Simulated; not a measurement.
# Cd2Ge4Sn, PBE: a self-consistent calculation at fixed positions

Program: an electronic-structure code (development build), plane waves with its own PAW datasets. The cell is a known structure type with other elements put in, then strained and with its atoms displaced. It was generated, and needn't be a real material.

## Input

Lengths are in Å, energies in eV and positions fractional. Keys for the starting density, mixing and convergence are left out.

```yaml
crystal:
  lattice:
    - [-0.093747, 5.428863, 0.161402]
    - [5.570021, -0.093747, 0.011538]
    - [2.726596, 2.506114, -5.340914]
  atoms:
    - { symbol: Cd, position: [0.493276, 0.516399, 0.996736] }
    - { symbol: Cd, position: [0.264137, 0.753656, 0.467422] }
    - { symbol: Ge, position: [0.894924, 0.292448, 0.788023] }
    - { symbol: Ge, position: [0.680986, 0.65628, 0.219795] }
    - { symbol: Ge, position: [0.328853, 0.908125, 0.759013] }
    - { symbol: Ge, position: [0.093866, 0.154266, 0.208186] }
    - { symbol: Sn, position: [0.734752, 0.255642, 0.510146] }
kpoints:
  mp_grid: { grid: [4, 4, 4], shift: [0.0, 0.0, 0.5] }
magnetization:
  spin_polarized: false
scf:
  occupations: { method: fermi_dirac }
  lower_state_search: "off"
hamiltonian:
  pseudopotentials: { kind: paw }
  xc: pbe
basis:
  ecutwfc: 420
```

## Result

- Free energy: -39707.4591 eV per cell, -5672.4942 eV per atom (its zero depends on the PAW datasets)
- Energy extrapolated to zero smearing: -39707.3888 eV per cell
- Valence electrons: 110
- k-points at the start of the run: 32
- Spin: not polarised

Electrons near each atom are the smooth valence density's integral over a sphere (radii in Å: Cd 1.40, Ge 1.40, Sn 1.40). The spheres may overlap, only waves up to 11 Å⁻¹ are summed, and the values aren't ionic charges.

| Atom | Electrons |
|---|---|
| Cd 1 | 19.04 |
| Cd 2 | 18.98 |
| Ge 3 | 12.90 |
| Ge 4 | 13.11 |
| Ge 5 | 12.98 |
| Ge 6 | 12.92 |
| Sn 7 | 12.75 |

Long-wave Fourier components of the smooth valence density, as its integral over the cell times exp(-iG·r), in electrons:

| h k l | d, Å | Re | Im |
|---|---|---|---|
| 0 0 1 | 5.420 | -2.07 | -2.18 |
| 1 0 0 | 4.967 | -10.9 | -5.55 |
| 0 1 0 | 4.964 | -9.93 | 2.73 |
| 0 1 1 | 4.941 | -7.49 | -0.35 |
| 1 0 1 | 4.736 | -7.27 | 5.00 |
| 1 -1 0 | 3.952 | -7.36 | 5.71 |
| 1 1 1 | 3.818 | -8.77 | 0.80 |
| 1 -1 -1 | 3.255 | 37.1 | 37.0 |
| 1 1 0 | 3.191 | 35.9 | -39.5 |
| 1 -1 1 | 3.135 | 38.6 | -28.3 |
| 1 0 -1 | 3.093 | -11.8 | 6.63 |
| 1 1 2 | 3.056 | 32.6 | 40.5 |
| 0 1 -1 | 3.039 | -20.5 | -11.4 |
| 0 1 2 | 3.023 | -22.8 | 6.67 |

This state isn't known to be the ground state.
